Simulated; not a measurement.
# CaF6Ti, r2SCAN: a self-consistent calculation at fixed positions

Program: an electronic-structure code (development build), plane waves with its own PAW datasets. The cell matches entry 1533036 of the Crystallography Open Database, at 1.036 times its volume per atom.

## Input

Lengths are in Å, energies in eV and positions fractional. Keys for the starting density, mixing and convergence are left out.

```yaml
crystal:
  lattice:
    - [2.9200783, 1.68590374, 4.7684661]
    - [-2.9200783, 1.68590374, 4.7684661]
    - [0.0, -3.3718176, 4.7684661]
  atoms:
    - { symbol: Ca, position: [0.5, 0.5, 0.5] }
    - { symbol: F, position: [0.234, 0.724, 0.234] }
    - { symbol: F, position: [0.234, 0.234, 0.724] }
    - { symbol: F, position: [0.724, 0.234, 0.234] }
    - { symbol: F, position: [0.766, 0.276, 0.766] }
    - { symbol: F, position: [0.276, 0.766, 0.766] }
    - { symbol: F, position: [0.766, 0.766, 0.276] }
    - { symbol: Ti, position: [0.0, 0.0, 0.0] }
kpoints:
  mp_grid: { grid: [4, 4, 4], shift: [0.0, 0.0, 0.0] }
magnetization:
  spin_polarized: false
scf:
  occupations: { method: fermi_dirac }
  lower_state_search: "off"
hamiltonian:
  pseudopotentials: { kind: paw }
  xc: r2scan
basis:
  ecutwfc: 500
```

## Result

- Free energy: -9197.3597 eV per cell, -1149.6700 eV per atom (its zero depends on the PAW datasets)
- Energy extrapolated to zero smearing: -9197.3597 eV per cell
- Valence electrons: 64
- k-points at the start of the run: 13
- Spin: not polarised

Electrons near each atom are the smooth valence density's integral over a sphere (radii in Å: Ca 1.40, F 0.96, Ti 1.40). The spheres may overlap, only waves up to 11 Å⁻¹ are summed, and the values aren't ionic charges.

| Atom | Electrons |
|---|---|
| Ca 1 | 8.63 |
| F 2 | 6.74 |
| F 3 | 6.74 |
| F 4 | 6.74 |
| F 5 | 6.74 |
| F 6 | 6.74 |
| F 7 | 6.74 |
| Ti 8 | 11.49 |

Long-wave Fourier components of the smooth valence density, as the integral over the cell of the density times exp(-iG·r), in electrons:

| h k l | d, Å | Re | Im |
|---|---|---|---|
| 0 1 0 | 4.769 | 2.10 | 0.00 |
| 0 0 1 | 4.769 | 2.10 | 0.00 |
| 1 0 0 | 4.769 | 2.10 | 0.00 |
| 1 1 1 | 4.769 | 15.6 | 0.00 |
| 0 1 1 | 4.130 | 27.2 | 0.00 |
| 1 1 0 | 4.130 | 27.2 | 0.00 |
| 1 0 1 | 4.130 | 27.2 | 0.00 |
| 0 1 -1 | 2.920 | 1.48 | 0.00 |
| 1 0 -1 | 2.920 | 1.48 | 0.00 |
| 1 -1 0 | 2.920 | 1.48 | 0.00 |
| 1 1 2 | 2.920 | 2.35 | 0.00 |
| 1 2 1 | 2.920 | 2.35 | 0.00 |
| 2 1 1 | 2.920 | 2.35 | 0.00 |
| 1 1 -1 | 2.490 | -2.35 | 0.00 |

This state isn't known to be the ground state.
